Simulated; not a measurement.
# Pb4Te2S10, a composed functional: a self-consistent calculation at fixed positions

Program: an electronic-structure code (development build), plane waves with its own PAW datasets. The cell is a known structure type with other elements put in, then strained and with its atoms displaced. It was generated, and needn't be a real material.

## Input

Lengths are in Å, energies in eV and positions fractional. Keys for the starting density, mixing and convergence are left out.

```yaml
crystal:
  lattice:
    - [-0.045939, 6.44971, 0.062139]
    - [4.177981, -3.194888, 6.349347]
    - [4.375095, 3.134309, -6.318865]
  atoms:
    - { symbol: Pb, position: [0.336401, 0.686265, 0.003687] }
    - { symbol: Pb, position: [0.675054, 0.817808, 0.506225] }
    - { symbol: Pb, position: [0.6849, 0.359534, 0.999545] }
    - { symbol: Pb, position: [0.283712, 0.133857, 0.516482] }
    - { symbol: Te, position: [0.009562, 0.005057, 0.027211] }
    - { symbol: Te, position: [0.017312, 0.499606, 0.485048] }
    - { symbol: S, position: [0.263096, 0.018703, 0.114691] }
    - { symbol: S, position: [0.377553, 0.49512, 0.350547] }
    - { symbol: S, position: [0.779785, 0.968704, 0.883624] }
    - { symbol: S, position: [0.697422, 0.531268, 0.633064] }
    - { symbol: S, position: [0.747681, 0.844635, 0.132833] }
    - { symbol: S, position: [0.049071, 0.666233, 0.365177] }
    - { symbol: S, position: [0.298865, 0.21603, 0.885024] }
    - { symbol: S, position: [0.964497, 0.280605, 0.632044] }
    - { symbol: S, position: [0.150007, 0.71541, 0.739968] }
    - { symbol: S, position: [0.90233, 0.263902, 0.227213] }
kpoints:
  mp_grid: { grid: [3, 3, 3], shift: [0.0, 0.5, 0.5] }
magnetization:
  spin_polarized: false
scf:
  occupations: { method: fermi_dirac, width: 0.0592 }
  lower_state_search: "off"
hamiltonian:
  pseudopotentials: { kind: paw }
  xc: { exchange: r2scan, correlation: pbe }
basis:
  ecutwfc: 500
```

## Result

- Free energy: -70710.6104 eV per cell, -4419.4131 eV per atom (its zero depends on the PAW datasets)
- Energy extrapolated to zero smearing: -70710.6104 eV per cell
- Valence electrons: 148
- k-points at the start of the run: 14
- Spin: not polarised

Electrons near each atom are the smooth valence density's integral over a sphere (radii in Å: Pb 1.40, Te 1.40, S 1.32). The spheres may overlap, only waves up to 11 Å⁻¹ are summed, and the values aren't ionic charges.

| Atom | Electrons |
|---|---|
| Pb 1 | 11.84 |
| Pb 2 | 11.85 |
| Pb 3 | 11.83 |
| Pb 4 | 11.89 |
| Te 5 | 15.80 |
| Te 6 | 15.58 |
| S 7 | 5.97 |
| S 8 | 5.66 |
| S 9 | 5.75 |
| S 10 | 5.81 |
| S 11 | 6.10 |
| S 12 | 6.00 |
| S 13 | 5.49 |
| S 14 | 5.49 |
| S 15 | 5.61 |
| S 16 | 5.85 |

Long-wave Fourier components of the smooth valence density, as its integral over the cell times exp(-iG·r), in electrons:

| h k l | d, Å | Re | Im |
|---|---|---|---|
| 0 0 1 | 7.149 | 1.93 | -2.88 |
| 0 1 0 | 7.049 | -0.57 | 3.04 |
| 0 1 -1 | 6.365 | 19.1 | -2.01 |
| 1 0 0 | 5.797 | 18.7 | -2.63 |
| 1 -1 1 | 5.709 | 11.8 | -2.17 |
| 1 -1 0 | 5.183 | 4.88 | 1.86 |
| 1 0 1 | 5.115 | -6.78 | -1.42 |
| 0 1 1 | 4.276 | 19.3 | -2.29 |
| 1 0 -1 | 4.068 | -4.52 | 4.32 |
| 1 1 0 | 3.998 | -0.12 | -7.71 |
| 1 -1 2 | 3.975 | 3.43 | -7.37 |
| 1 -2 1 | 3.972 | -1.63 | 6.12 |
| 0 1 -2 | 3.824 | 4.96 | 11.0 |
| 0 2 -1 | 3.778 | -3.12 | 13.3 |

This state isn't known to be the ground state.
